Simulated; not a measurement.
# Si4Nb4Ru4, r2SCAN: a self-consistent calculation at fixed positions

Program: an electronic-structure code (development build), plane waves with its own PAW datasets. The cell is a known structure type with other elements put in, at an estimated volume. It was generated, and needn't be a real material.

## Input

Lengths are in Å, energies in eV and positions fractional. Keys for the starting density, mixing and convergence are left out.

```yaml
crystal:
  lattice:
    - [6.473413, 0.0, 0.0]
    - [0.0, 3.830728, 0.0]
    - [0.0, 0.0, 7.345896]
  atoms:
    - { symbol: Si, position: [0.7296, 0.25, 0.3745] }
    - { symbol: Si, position: [0.7704, 0.75, 0.8745] }
    - { symbol: Si, position: [0.2296, 0.25, 0.1255] }
    - { symbol: Si, position: [0.2704, 0.75, 0.6255] }
    - { symbol: Nb, position: [0.976, 0.25, 0.6723] }
    - { symbol: Nb, position: [0.524, 0.75, 0.1723] }
    - { symbol: Nb, position: [0.476, 0.25, 0.8277] }
    - { symbol: Nb, position: [0.024, 0.75, 0.3277] }
    - { symbol: Ru, position: [0.35432, 0.25, 0.43691] }
    - { symbol: Ru, position: [0.14568, 0.75, 0.93691] }
    - { symbol: Ru, position: [0.85432, 0.25, 0.06309] }
    - { symbol: Ru, position: [0.64568, 0.75, 0.56309] }
kpoints:
  mp_grid: { grid: [3, 5, 3], shift: [0.5, 0.0, 0.0] }
magnetization:
  spin_polarized: false
scf:
  occupations: { method: fermi_dirac, width: 0.0503 }
  lower_state_search: "off"
hamiltonian:
  pseudopotentials: { kind: paw }
  xc: r2scan
basis:
  ecutwfc: 500
```

## Result

- Free energy: -44382.0807 eV per cell, -3698.5067 eV per atom (its zero depends on the PAW datasets)
- Energy extrapolated to zero smearing: -44382.0288 eV per cell
- Valence electrons: 132
- k-points at the start of the run: 12
- Spin: not polarised

Electrons near each atom are the smooth valence density's integral over a sphere (radii in Å: Si 1.40, Nb 1.40, Ru 1.40). The spheres may overlap, only waves up to 11 Å⁻¹ are summed, and the values aren't ionic charges.

| Atom | Electrons |
|---|---|
| Si 1 | 4.03 |
| Si 2 | 4.03 |
| Si 3 | 4.03 |
| Si 4 | 4.03 |
| Nb 5 | 11.23 |
| Nb 6 | 11.23 |
| Nb 7 | 11.23 |
| Nb 8 | 11.23 |
| Ru 9 | 15.47 |
| Ru 10 | 15.47 |
| Ru 11 | 15.47 |
| Ru 12 | 15.47 |

Long-wave Fourier components of the smooth valence density, as the integral over the cell of the density times exp(-iG·r), in electrons:

| h k l | d, Å | Re | Im |
|---|---|---|---|
| 1 0 1 | 4.857 | 12.0 | 0.00 |
| 1 0 -1 | 4.857 | 12.0 | 0.00 |
| 0 0 2 | 3.673 | 13.5 | 0.00 |
| 0 1 1 | 3.397 | 6.19 | 0.00 |
| 0 1 -1 | 3.397 | -6.19 | 0.00 |
| 2 0 0 | 3.237 | 12.0 | 0.00 |
| 1 0 2 | 3.195 | 21.6 | 0.00 |
| 1 0 -2 | 3.195 | -21.6 | 0.00 |
| 1 1 1 | 3.008 | 23.4 | 0.00 |
| 1 1 -1 | 3.008 | 23.4 | 0.00 |
| 1 -1 1 | 3.008 | -23.4 | 0.00 |
| 1 -1 -1 | 3.008 | -23.4 | 0.00 |
| 2 0 1 | 2.962 | 6.57 | 0.00 |
| 2 0 -1 | 2.962 | -6.57 | 0.00 |

This state isn't known to be the ground state.
